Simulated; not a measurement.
# PtAl2, a composed functional: a self-consistent calculation at fixed positions

Program: an electronic-structure code (development build), plane waves with its own PAW datasets. The cell matches entry 9009032 of the Crystallography Open Database, at 0.997 times its volume per atom.

## Input

Lengths are in Å, energies in eV and positions fractional. Keys for the starting density, mixing and convergence are left out.

```yaml
crystal:
  lattice:
    - [0.0, 2.951904, 2.951904]
    - [2.951904, 0.0, 2.951904]
    - [2.951904, 2.951904, 0.0]
  atoms:
    - { symbol: Pt, position: [0.0, 0.0, 0.0] }
    - { symbol: Al, position: [0.25, 0.25, 0.25] }
    - { symbol: Al, position: [0.75, 0.75, 0.75] }
kpoints:
  mp_grid: { grid: [5, 5, 5], shift: [0.0, 0.0, 0.0] }
magnetization:
  spin_polarized: false
scf:
  occupations: { method: methfessel_paxton, width: 0.0279 }
  lower_state_search: "off"
hamiltonian:
  pseudopotentials: { kind: paw }
  xc: { exchange: r2scan, correlation: pbe }
basis:
  ecutwfc: 500
```

## Result

- Free energy: -13618.1807 eV per cell, -4539.3936 eV per atom (its zero depends on the PAW datasets)
- Energy extrapolated to zero smearing: -13618.1805 eV per cell
- Valence electrons: 24
- k-points at the start of the run: 10
- Spin: not polarised

Electrons near each atom are the smooth valence density's integral over a sphere (radii in Å: Pt 1.40, Al 1.40). The spheres may overlap, only waves up to 11 Å⁻¹ are summed, and the values aren't ionic charges.

| Atom | Electrons |
|---|---|
| Pt 1 | 17.38 |
| Al 2 | 2.29 |
| Al 3 | 2.29 |

Long-wave Fourier components of the smooth valence density, as its integral over the cell times exp(-iG·r), in electrons:

| h k l | d, Å | Re | Im |
|---|---|---|---|
| 0 1 0 | 3.409 | 12.1 | 0.00 |
| 1 0 0 | 3.409 | 12.1 | 0.00 |
| 0 0 1 | 3.409 | 12.1 | 0.00 |
| 1 1 1 | 3.409 | 12.1 | 0.00 |
| 0 1 1 | 2.952 | 9.85 | 0.00 |
| 1 0 1 | 2.952 | 9.85 | 0.00 |
| 1 1 0 | 2.952 | 9.85 | 0.00 |
| 0 1 -1 | 2.087 | 6.55 | 0.00 |
| 1 0 -1 | 2.087 | 6.55 | 0.00 |
| 1 1 2 | 2.087 | 6.55 | 0.00 |
| 1 2 1 | 2.087 | 6.55 | 0.00 |
| 1 -1 0 | 2.087 | 6.55 | 0.00 |
| 2 1 1 | 2.087 | 6.55 | 0.00 |
| 0 2 1 | 1.780 | 4.96 | 0.00 |

This state isn't known to be the ground state.
